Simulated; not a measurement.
# Sr3As3Na3, PBE: a self-consistent calculation at fixed positions

Program: an electronic-structure code (development build), plane waves with its own PAW datasets. The cell is strained, with displaced atoms. It was generated, and needn't be a real material.

## Input

Lengths are in Å, energies in eV and positions fractional. Keys for the starting density, mixing and convergence are left out.

```yaml
crystal:
  lattice:
    - [3.917868, 6.805721, -0.068455]
    - [-4.200959, 6.969163, -0.015961]
    - [-0.030742, -0.028543, 4.730457]
  atoms:
    - { symbol: Sr, position: [0.613677, 0.414237, 0.589825] }
    - { symbol: Sr, position: [0.414467, 0.028385, 0.549476] }
    - { symbol: Sr, position: [0.99453, 0.612717, 0.490733] }
    - { symbol: As, position: [0.047196, 0.956551, 0.54838] }
    - { symbol: As, position: [0.353559, 0.37591, 0.052574] }
    - { symbol: As, position: [0.703868, 0.60973, 0.970161] }
    - { symbol: Na, position: [0.22332, 0.794995, 0.005096] }
    - { symbol: Na, position: [0.793698, 0.99301, 0.027677] }
    - { symbol: Na, position: [0.049384, 0.205144, 0.027514] }
kpoints:
  mp_grid: { grid: [3, 3, 4], shift: [0.0, 0.5, 0.5] }
magnetization:
  spin_polarized: false
scf:
  occupations: { method: fermi_dirac }
  lower_state_search: "off"
hamiltonian:
  pseudopotentials: { kind: paw }
  xc: pbe
basis:
  ecutwfc: 420
```

## Result

- Free energy: -29666.5186 eV per cell, -3296.2798 eV per atom (its zero depends on the PAW datasets)
- Energy extrapolated to zero smearing: -29666.5177 eV per cell
- Valence electrons: 102
- k-points at the start of the run: 18
- Spin: not polarised

Electrons near each atom are the smooth valence density's integral over a sphere (radii in Å: Sr 1.40, As 1.40, Na 1.40). The spheres may overlap, only waves up to 11 Å⁻¹ are summed, and the values aren't ionic charges.

| Atom | Electrons |
|---|---|
| Sr 1 | 8.08 |
| Sr 2 | 7.97 |
| Sr 3 | 8.02 |
| As 4 | 14.08 |
| As 5 | 13.94 |
| As 6 | 14.02 |
| Na 7 | 8.44 |
| Na 8 | 8.30 |
| Na 9 | 8.32 |

Long-wave Fourier components of the smooth valence density, as the integral over the cell of the density times exp(-iG·r), in electrons:

| h k l | d, Å | Re | Im |
|---|---|---|---|
| 0 1 0 | 7.118 | 0.24 | 2.88 |
| 1 1 0 | 6.883 | 10.6 | 0.31 |
| 1 0 0 | 6.868 | 7.33 | -3.05 |
| 0 0 1 | 4.730 | 16.2 | 4.57 |
| 1 2 0 | 4.066 | 18.4 | 3.98 |
| 1 -1 0 | 4.057 | 24.6 | -15.8 |
| 0 1 1 | 3.949 | -17.1 | -1.35 |
| 0 1 -1 | 3.930 | -9.42 | -5.44 |
| 1 0 -1 | 3.928 | -3.48 | 3.32 |
| 2 1 0 | 3.926 | 20.0 | -8.63 |
| 1 1 -1 | 3.921 | -11.0 | -5.66 |
| 1 1 1 | 3.876 | 3.67 | 3.16 |
| 1 0 1 | 3.864 | -12.7 | 1.64 |
| 0 2 0 | 3.559 | 15.5 | 4.13 |

This state isn't known to be the ground state.
